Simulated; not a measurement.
# Nd2B4Si2Li, r2SCAN: a self-consistent calculation at fixed positions

Program: an electronic-structure code (development build), plane waves with its own PAW datasets. The cell is a known structure type with other elements put in, at an estimated volume. It was generated, and needn't be a real material.

## Input

Lengths are in Å, energies in eV and positions fractional. Keys for the starting density, mixing and convergence are left out.

```yaml
crystal:
  lattice:
    - [3.735177, 0.0, 0.0]
    - [1.867589, -9.489469, 0.0]
    - [0.0, 0.0, -3.937152]
  atoms:
    - { symbol: Nd, position: [0.16537, 0.66926, 0.0] }
    - { symbol: Nd, position: [0.83463, 0.33074, 0.0] }
    - { symbol: B, position: [0.05651, 0.88698, 0.5] }
    - { symbol: B, position: [0.94349, 0.11302, 0.5] }
    - { symbol: B, position: [0.4433, 0.1134, 0.0] }
    - { symbol: B, position: [0.5567, 0.8866, 0.0] }
    - { symbol: Si, position: [0.28647, 0.42706, 0.5] }
    - { symbol: Si, position: [0.71353, 0.57294, 0.5] }
    - { symbol: Li, position: [0.0, 0.0, 0.0] }
kpoints:
  mp_grid: { grid: [5, 2, 5], shift: [0.5, 0.5, 0.5] }
magnetization:
  spin_polarized: false
scf:
  occupations: { method: fermi_dirac }
  lower_state_search: standard
hamiltonian:
  pseudopotentials: { kind: paw }
  xc: r2scan
basis:
  ecutwfc: 500
```

## Result

- Free energy: -16788.7779 eV per cell, -1865.4198 eV per atom (its zero depends on the PAW datasets)
- Energy extrapolated to zero smearing: -16788.4627 eV per cell
- Valence electrons: 51
- k-points at the start of the run: 15
- Spin: not polarised

Electrons near each atom are the smooth valence density's integral over a sphere (radii in Å: Nd 1.40, B 1.15, Si 1.40, Li 1.40). The spheres may overlap, only waves up to 11 Å⁻¹ are summed, and the values aren't ionic charges.

| Atom | Electrons |
|---|---|
| Nd 1 | 11.65 |
| Nd 2 | 11.65 |
| B 3 | 2.24 |
| B 4 | 2.24 |
| B 5 | 2.29 |
| B 6 | 2.29 |
| Si 7 | 3.69 |
| Si 8 | 3.69 |
| Li 9 | 3.81 |

Long-wave Fourier components of the smooth valence density, as its integral over the cell times exp(-iG·r), in electrons:

| h k l | d, Å | Re | Im |
|---|---|---|---|
| 0 1 0 | 9.489 | -7.58 | 0.00 |
| 0 2 0 | 4.745 | -3.92 | 0.00 |
| 0 0 1 | 3.937 | 15.8 | 0.00 |
| 1 0 0 | 3.665 | 9.62 | 0.00 |
| 1 1 0 | 3.665 | 9.62 | 0.00 |
| 0 1 1 | 3.637 | -2.61 | 0.00 |
| 0 1 -1 | 3.637 | -2.61 | 0.00 |
| 1 2 0 | 3.216 | -10.4 | 0.00 |
| 1 -1 0 | 3.216 | -10.4 | 0.00 |
| 0 3 0 | 3.163 | 12.2 | 0.00 |
| 0 2 1 | 3.030 | -6.34 | 0.00 |
| 0 2 -1 | 3.030 | -6.34 | 0.00 |
| 1 0 1 | 2.683 | 3.84 | 0.00 |
| 1 0 -1 | 2.683 | 3.84 | 0.00 |

This state isn't known to be the ground state.
